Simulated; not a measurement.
# K4OBr2, r2SCAN: a self-consistent calculation at fixed positions

Program: an electronic-structure code (development build), plane waves with its own PAW datasets. The cell matches entry 9007797 of the Crystallography Open Database, at 1.003 times its volume per atom.

## Input

Lengths are in Å, energies in eV and positions fractional. Keys for the starting density, mixing and convergence are left out.

```yaml
crystal:
  lattice:
    - [0.0, 5.14969, 0.0]
    - [5.14969, 0.0, 0.0]
    - [2.574845, 2.574845, -8.271032]
  atoms:
    - { symbol: K, position: [0.5, 0.0, 0.0] }
    - { symbol: K, position: [0.0, 0.5, 0.0] }
    - { symbol: K, position: [0.1553, 0.1553, 0.6894] }
    - { symbol: K, position: [0.8447, 0.8447, 0.3106] }
    - { symbol: O, position: [0.0, 0.0, 0.0] }
    - { symbol: Br, position: [0.3539, 0.3539, 0.2922] }
    - { symbol: Br, position: [0.6461, 0.6461, 0.7078] }
kpoints:
  mp_grid: { grid: [4, 4, 2], shift: [0.5, 0.5, 0.5] }
magnetization:
  spin_polarized: false
scf:
  occupations: { method: methfessel_paxton, width: 0.0253 }
  lower_state_search: "off"
hamiltonian:
  pseudopotentials: { kind: paw }
  xc: r2scan
basis:
  ecutwfc: 500
```

## Result

- Free energy: -12333.1320 eV per cell, -1761.8760 eV per atom (its zero depends on the PAW datasets)
- Energy extrapolated to zero smearing: -12333.1320 eV per cell
- Valence electrons: 56
- k-points at the start of the run: 10
- Spin: not polarised

Electrons near each atom are the smooth valence density's integral over a sphere (radii in Å: K 1.40, O 0.95, Br 1.40). The spheres may overlap, only waves up to 11 Å⁻¹ are summed, and the values aren't ionic charges.

| Atom | Electrons |
|---|---|
| K 1 | 7.90 |
| K 2 | 7.90 |
| K 3 | 7.85 |
| K 4 | 7.85 |
| O 5 | 5.61 |
| Br 6 | 6.10 |
| Br 7 | 6.10 |

Long-wave Fourier components of the smooth valence density, as its integral over the cell times exp(-iG·r), in electrons:

| h k l | d, Å | Re | Im |
|---|---|---|---|
| 0 0 1 | 8.271 | 13.0 | 0.00 |
| 0 1 0 | 4.917 | 7.33 | 0.00 |
| 0 1 1 | 4.917 | 7.33 | 0.00 |
| 1 0 0 | 4.917 | 7.33 | 0.00 |
| 1 0 1 | 4.917 | 7.33 | 0.00 |
| 0 0 2 | 4.136 | 1.43 | 0.00 |
| 0 1 2 | 3.764 | 1.30 | 0.00 |
| 0 1 -1 | 3.764 | 1.30 | 0.00 |
| 1 0 2 | 3.764 | 1.30 | 0.00 |
| 1 0 -1 | 3.764 | 1.30 | 0.00 |
| 1 1 1 | 3.641 | 13.2 | 0.00 |
| 1 -1 0 | 3.641 | 13.2 | 0.00 |
| 1 1 0 | 3.333 | -12.0 | 0.00 |
| 1 1 2 | 3.333 | -12.0 | 0.00 |

This state isn't known to be the ground state.
